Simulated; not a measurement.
# Eu, r2SCAN +U: a self-consistent calculation at fixed positions

Program: an electronic-structure code (development build), plane waves with its own PAW datasets. The system is an isolated atom, molecule or cluster in a periodic box.

## Input

Lengths are in Å, energies in eV and positions fractional. Keys for the starting density, mixing and convergence are left out.

```yaml
crystal:
  lattice:
    - [9.051138, 0.0, 0.0]
    - [0.0, 11.662741, 0.0]
    - [0.0, 0.0, 10.200994]
  symmetry: { detect: false, time_reversal: true }
  atoms:
    - { symbol: Eu, position: [0.222691, 0.50572, 0.223601] }
kpoints:
  mp_grid: { grid: [1, 1, 1], shift: [0.0, 0.0, 0.0] }
magnetization:
  spin_polarized: false
scf:
  occupations: { method: fermi_dirac, width: 0.0105 }
hamiltonian:
  pseudopotentials: { kind: paw }
  xc: r2scan
  hubbard:
    projectors: all-electron-ortho-atomic
    sites: [{ species: Eu, l: f, u_eff: 2.72 }]
basis:
  ecutwfc: 500
```

## Result

- Free energy: -8769.1976 eV per cell, -8769.1976 eV per atom (its zero depends on the PAW datasets)
- Energy extrapolated to zero smearing: -8769.1903 eV per cell
- Valence electrons: 17
- k-points at the start of the run: 1
- Spin: not polarised

Electrons near each atom are the smooth valence density's integral over a sphere (radii in Å: Eu 1.40). The spheres may overlap, only waves up to 11 Å⁻¹ are summed, and the values aren't ionic charges.

| Atom | Electrons |
|---|---|
| Eu 1 | 14.65 |

Eigenvalues of the Hubbard occupation matrices (for one spin):

- Eu 1 4f: 0.00 0.00 0.00 0.50 1.00 1.00 1.00

Long-wave Fourier components of the smooth valence density, as its integral over the cell times exp(-iG·r), in electrons:

| h k l | d, Å | Re | Im |
|---|---|---|---|
| 0 1 0 | 11.663 | -16.0 | 0.58 |
| 0 0 1 | 10.201 | 2.61 | -15.6 |
| 1 0 0 | 9.051 | 2.64 | -15.2 |
| 0 1 1 | 7.678 | -1.95 | 14.9 |
| 0 1 -1 | 7.678 | -3.01 | -14.7 |
| 1 1 0 | 7.150 | -2.00 | 14.6 |
| 1 -1 0 | 7.150 | -3.04 | 14.4 |
| 1 0 1 | 6.770 | -13.7 | -4.82 |
| 1 0 -1 | 6.770 | 14.6 | 0.08 |
| 1 1 1 | 5.855 | 13.3 | 4.14 |
| 1 1 -1 | 5.855 | -13.9 | 0.42 |
| 1 -1 1 | 5.855 | 13.0 | 5.09 |
| 1 -1 -1 | 5.855 | -13.9 | -0.58 |
| 0 2 0 | 5.831 | 13.9 | -1.00 |

This state isn't known to be the ground state.
